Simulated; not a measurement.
# Sc2S4, PBE: a self-consistent calculation at fixed positions

Program: an electronic-structure code (development build), plane waves with its own PAW datasets. The cell is a known structure type with other elements put in, then strained and with its atoms displaced. It was generated, and needn't be a real material.

## Input

Lengths are in Å, energies in eV and positions fractional. Keys for the starting density, mixing and convergence are left out.

```yaml
crystal:
  lattice:
    - [1.539393, 2.738579, 0.085653]
    - [-1.654627, 2.80511, 0.064883]
    - [0.081105, 0.339371, 12.469039]
  atoms:
    - { symbol: Sc, position: [0.345316, 0.323779, 0.245529] }
    - { symbol: Sc, position: [0.660184, 0.661851, 0.751183] }
    - { symbol: S, position: [0.332724, 0.321923, 0.619786] }
    - { symbol: S, position: [0.670869, 0.65846, 0.125539] }
    - { symbol: S, position: [0.336483, 0.333412, 0.880201] }
    - { symbol: S, position: [0.676183, 0.673288, 0.379834] }
kpoints:
  mp_grid: { grid: [7, 6, 2], shift: [0.5, 0.5, 0.0] }
magnetization:
  spin_polarized: false
scf:
  occupations: { method: fermi_dirac }
  lower_state_search: "off"
hamiltonian:
  pseudopotentials: { kind: paw }
  xc: pbe
basis:
  ecutwfc: 420
```

## Result

- Free energy: -7884.5609 eV per cell, -1314.0935 eV per atom (its zero depends on the PAW datasets)
- Energy extrapolated to zero smearing: -7884.4595 eV per cell
- Valence electrons: 46
- k-points at the start of the run: 42
- Spin: not polarised

Electrons near each atom are the smooth valence density's integral over a sphere (radii in Å: Sc 1.40, S 1.32). The spheres may overlap, only waves up to 11 Å⁻¹ are summed, and the values aren't ionic charges.

| Atom | Electrons |
|---|---|
| Sc 1 | 10.21 |
| Sc 2 | 10.11 |
| S 3 | 5.32 |
| S 4 | 5.45 |
| S 5 | 5.35 |
| S 6 | 5.28 |

Long-wave Fourier components of the smooth valence density, as its integral over the cell times exp(-iG·r), in electrons:

| h k l | d, Å | Re | Im |
|---|---|---|---|
| 0 0 1 | 12.454 | 0.25 | -0.16 |
| 0 0 2 | 6.227 | -17.8 | -0.42 |
| 0 0 3 | 4.151 | -1.19 | 0.29 |
| 0 0 4 | 3.114 | 1.95 | 0.94 |
| 0 1 0 | 2.817 | -10.5 | -0.36 |
| 1 1 0 | 2.767 | -10.4 | -0.13 |
| 0 1 1 | 2.756 | -5.20 | -0.49 |
| 0 1 -1 | 2.739 | 4.54 | 0.16 |
| 1 1 1 | 2.733 | 5.42 | 0.47 |
| 1 0 0 | 2.716 | -10.8 | 0.21 |
| 1 0 1 | 2.675 | -4.60 | -0.08 |
| 1 1 -1 | 2.670 | -4.91 | -0.23 |
| 1 0 -1 | 2.632 | 4.23 | -0.20 |
| 1 1 2 | 2.582 | 5.23 | 0.35 |

This state isn't known to be the ground state.
